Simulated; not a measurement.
# Mg12Dy4, PBE: a self-consistent calculation at fixed positions

Program: an electronic-structure code (development build), plane waves with its own PAW datasets. The cell is a slab in vacuum. It was generated, and needn't be a real material.

## Input

Lengths are in Å, energies in eV and positions fractional. Keys for the starting density, mixing and convergence are left out.

```yaml
crystal:
  lattice:
    - [5.293218, 0.0, 0.0]
    - [0.28237, -5.044636, 0.0]
    - [0.0, 0.0, 26.669671]
  atoms:
    - { symbol: Mg, position: [0.881853, 0.095601, 0.10305] }
    - { symbol: Mg, position: [0.36086, 0.586329, 0.245744] }
    - { symbol: Mg, position: [0.84134, 0.065395, 0.38656] }
    - { symbol: Mg, position: [0.340972, 0.541137, 0.530326] }
    - { symbol: Mg, position: [0.393528, 0.119339, 0.038361] }
    - { symbol: Mg, position: [0.849655, 0.598154, 0.176919] }
    - { symbol: Mg, position: [0.371448, 0.039239, 0.320903] }
    - { symbol: Mg, position: [0.827221, 0.544092, 0.460809] }
    - { symbol: Mg, position: [0.862791, 0.623711, 0.038486] }
    - { symbol: Mg, position: [0.380292, 0.066002, 0.176365] }
    - { symbol: Mg, position: [0.860865, 0.560835, 0.321606] }
    - { symbol: Mg, position: [0.35073, 0.054233, 0.458543] }
    - { symbol: Dy, position: [0.368479, 0.598211, 0.10732] }
    - { symbol: Dy, position: [0.846572, 0.06616, 0.246873] }
    - { symbol: Dy, position: [0.365749, 0.579436, 0.393977] }
    - { symbol: Dy, position: [0.81446, 0.046964, 0.531016] }
kpoints:
  mp_grid: { grid: [4, 4, 1], shift: [0.0, 0.0, 0.0] }
magnetization:
  spin_polarized: false
scf:
  occupations: { method: fermi_dirac }
  lower_state_search: "off"
hamiltonian:
  pseudopotentials: { kind: paw }
  xc: pbe
basis:
  ecutwfc: 420
```

## Result

- Free energy: -65491.1442 eV per cell, -4093.1965 eV per atom (its zero depends on the PAW datasets)
- Energy extrapolated to zero smearing: -65489.4099 eV per cell
- Valence electrons: 200
- k-points at the start of the run: 10
- Spin: not polarised

Electrons near each atom are the smooth valence density's integral over a sphere (radii in Å: Mg 1.40, Dy 1.40). The spheres may overlap, only waves up to 11 Å⁻¹ are summed, and the values aren't ionic charges.

| Atom | Electrons |
|---|---|
| Mg 1 | 8.86 |
| Mg 2 | 8.84 |
| Mg 3 | 8.87 |
| Mg 4 | 8.80 |
| Mg 5 | 8.80 |
| Mg 6 | 8.94 |
| Mg 7 | 8.92 |
| Mg 8 | 8.95 |
| Mg 9 | 8.80 |
| Mg 10 | 8.94 |
| Mg 11 | 8.91 |
| Mg 12 | 8.95 |
| Dy 13 | 17.93 |
| Dy 14 | 17.90 |
| Dy 15 | 17.92 |
| Dy 16 | 17.83 |

Long-wave Fourier components of the smooth valence density, as its integral over the cell times exp(-iG·r), in electrons:

| h k l | d, Å | Re | Im |
|---|---|---|---|
| 0 0 1 | 26.670 | -28.0 | -107 |
| 0 0 2 | 13.335 | 21.1 | -11.9 |
| 0 0 3 | 8.890 | -24.0 | -25.0 |
| 0 0 4 | 6.667 | 8.76 | -17.7 |
| 0 0 5 | 5.334 | -12.3 | -3.48 |
| 1 0 0 | 5.285 | -9.57 | 6.78 |
| 1 0 1 | 5.184 | -0.69 | -2.10 |
| 1 0 -1 | 5.184 | -1.02 | -13.2 |
| 0 1 0 | 5.045 | 3.32 | 6.69 |
| 0 1 1 | 4.957 | 0.22 | 3.70 |
| 0 1 -1 | 4.957 | -12.1 | 2.92 |
| 1 0 2 | 4.913 | -3.09 | -3.18 |
| 1 0 -2 | 4.913 | -8.35 | -0.40 |
| 0 1 2 | 4.718 | -4.89 | -3.23 |

This state isn't known to be the ground state.
